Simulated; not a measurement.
# Ba2Cr2S4, LDA +U: a self-consistent calculation at fixed positions

Program: an electronic-structure code (development build), plane waves with its own PAW datasets. The cell matches entry 4321901 of the Crystallography Open Database, at 1.048 times its volume per atom.

## Input

Lengths are in Å, energies in eV and positions fractional. Keys for the starting density, mixing and convergence are left out.

```yaml
crystal:
  lattice:
    - [4.32766972, 0.0, 0.0]
    - [0.0, 4.86987272, 0.0]
    - [0.0, 0.0, 9.59154871]
  atoms:
    - { symbol: Ba, position: [0.25, 0.75, 0.32245] }
    - { symbol: Ba, position: [0.75, 0.25, 0.67755] }
    - { symbol: Cr, position: [0.75, 0.25, 0.0906], spin: 3.0 }
    - { symbol: Cr, position: [0.25, 0.75, 0.9094], spin: -3.0 }
    - { symbol: S, position: [0.75, 0.75, 0.0557] }
    - { symbol: S, position: [0.25, 0.25, 0.9443] }
    - { symbol: S, position: [0.75, 0.25, 0.3473] }
    - { symbol: S, position: [0.25, 0.75, 0.6527] }
kpoints:
  mp_grid: { grid: [4, 4, 2], shift: [0.0, 0.0, 0.0] }
magnetization:
  spin_polarized: true
scf:
  occupations: { method: fermi_dirac }
hamiltonian:
  pseudopotentials: { kind: paw }
  xc: lda
  hubbard:
    projectors: all-electron-ortho-atomic
    sites: [{ species: Cr, l: d, u_eff: 5.65 }]
basis:
  ecutwfc: 420
```

## Result

- Free energy: -21688.3813 eV per cell, -2711.0477 eV per atom (its zero depends on the PAW datasets)
- Energy extrapolated to zero smearing: -21688.3765 eV per cell
- Valence electrons: 72
- k-points at the start of the run: 18
- Spin: collinear
- Total spin moment of the cell: about 0.0 μB

Electrons near each atom are the smooth valence density's integral over a sphere (radii in Å: Ba 1.40, Cr 1.40, S 1.32). The spheres may overlap, only waves up to 11 Å⁻¹ are summed, and the values aren't ionic charges. The spin moments are the program's own, from other spheres that don't overlap.

| Atom | Electrons | Spin moment, μB |
|---|---|---|
| Ba 1 | 7.33 | 0.01 |
| Ba 2 | 7.33 | -0.01 |
| Cr 3 | 13.08 | 3.49 |
| Cr 4 | 13.08 | -3.49 |
| S 5 | 5.42 | -0.04 |
| S 6 | 5.42 | 0.04 |
| S 7 | 5.31 | -0.04 |
| S 8 | 5.31 | 0.04 |

Long-wave Fourier components of the smooth valence density, as its integral over the cell times exp(-iG·r), in electrons:

| h k l | d, Å | Re | Im |
|---|---|---|---|
| 0 0 1 | 9.591 | 18.7 | 0.00 |
| 0 0 2 | 4.796 | 5.83 | 0.00 |
| 0 1 1 | 4.342 | -6.03 | 0.00 |
| 0 1 -1 | 4.342 | 6.03 | 0.00 |
| 1 0 1 | 3.945 | 11.4 | 0.00 |
| 1 0 -1 | 3.945 | -11.4 | 0.00 |
| 0 1 2 | 3.417 | -14.6 | 0.00 |
| 0 1 -2 | 3.417 | 14.6 | 0.00 |
| 1 1 0 | 3.235 | 27.4 | 0.00 |
| 1 -1 0 | 3.235 | -27.4 | 0.00 |
| 1 0 2 | 3.213 | 22.0 | 0.00 |
| 1 0 -2 | 3.213 | -22.0 | 0.00 |
| 0 0 3 | 3.197 | 13.6 | 0.00 |
| 1 1 1 | 3.065 | 4.45 | 0.00 |

This state isn't known to be the ground state.
